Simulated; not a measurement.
# Lu6MoBa2, a composed functional: a self-consistent calculation at fixed positions

Program: an electronic-structure code (development build), plane waves with its own PAW datasets. The cell is a known structure type with other elements put in, at an estimated volume. It was generated, and needn't be a real material.

## Input

Lengths are in Å, energies in eV and positions fractional. Keys for the starting density, mixing and convergence are left out.

```yaml
crystal:
  lattice:
    - [4.041809, 7.000616, 0.0]
    - [-4.041809, 7.000616, 0.0]
    - [0.0, 0.0, 4.342843]
  atoms:
    - { symbol: Lu, position: [0.2407, 0.7593, 0.0] }
    - { symbol: Lu, position: [0.7593, 0.0, 0.0] }
    - { symbol: Lu, position: [0.0, 0.2407, 0.0] }
    - { symbol: Mo, position: [0.0, 0.0, 0.5] }
    - { symbol: Lu, position: [0.6041, 0.3959, 0.5] }
    - { symbol: Lu, position: [0.3959, 0.0, 0.5] }
    - { symbol: Lu, position: [0.0, 0.6041, 0.5] }
    - { symbol: Ba, position: [0.3333, 0.3334, 0.0] }
    - { symbol: Ba, position: [0.6667, 0.6666, 0.0] }
kpoints:
  mp_grid: { grid: [3, 3, 4], shift: [0.0, 0.0, 0.5] }
magnetization:
  spin_polarized: false
scf:
  occupations: { method: methfessel_paxton, width: 0.0154 }
  lower_state_search: "off"
hamiltonian:
  pseudopotentials: { kind: paw }
  xc:
    exchange: { pbe: { weight: 1.0, kappa: 0.594, mu: 0.2345 } }
    correlation: lyp
basis:
  ecutwfc: 420
```

## Result

- Free energy: -105251.0750 eV per cell, -11694.5639 eV per atom (its zero depends on the PAW datasets)
- Energy extrapolated to zero smearing: -105251.0751 eV per cell
- Valence electrons: 184
- k-points at the start of the run: 8
- Spin: not polarised

Electrons near each atom are the smooth valence density's integral over a sphere (radii in Å: Lu 1.40, Mo 1.40, Ba 1.40). The spheres may overlap, only waves up to 11 Å⁻¹ are summed, and the values aren't ionic charges.

| Atom | Electrons |
|---|---|
| Lu 1 | 23.03 |
| Lu 2 | 23.03 |
| Lu 3 | 23.03 |
| Mo 4 | 12.69 |
| Lu 5 | 22.92 |
| Lu 6 | 22.92 |
| Lu 7 | 22.92 |
| Ba 8 | 7.68 |
| Ba 9 | 7.68 |

Long-wave Fourier components of the smooth valence density, as its integral over the cell times exp(-iG·r), in electrons:

| h k l | d, Å | Re | Im |
|---|---|---|---|
| 0 1 0 | 7.001 | 16.7 | 0.00 |
| 1 0 0 | 7.001 | 16.7 | 0.00 |
| 1 1 0 | 7.001 | 16.7 | 0.00 |
| 0 0 1 | 4.343 | 1.11 | 0.00 |
| 1 2 0 | 4.042 | -23.2 | -5.94 |
| 1 -1 0 | 4.042 | -23.2 | -5.94 |
| 2 1 0 | 4.042 | -23.2 | 5.94 |
| 0 1 1 | 3.690 | 18.4 | 0.00 |
| 0 1 -1 | 3.690 | 18.4 | 0.00 |
| 1 0 1 | 3.690 | 18.4 | 0.00 |
| 1 0 -1 | 3.690 | 18.4 | 0.00 |
| 1 1 1 | 3.690 | 18.4 | 0.00 |
| 1 1 -1 | 3.690 | 18.4 | 0.00 |
| 0 2 0 | 3.500 | 14.6 | 0.00 |

This state isn't known to be the ground state.
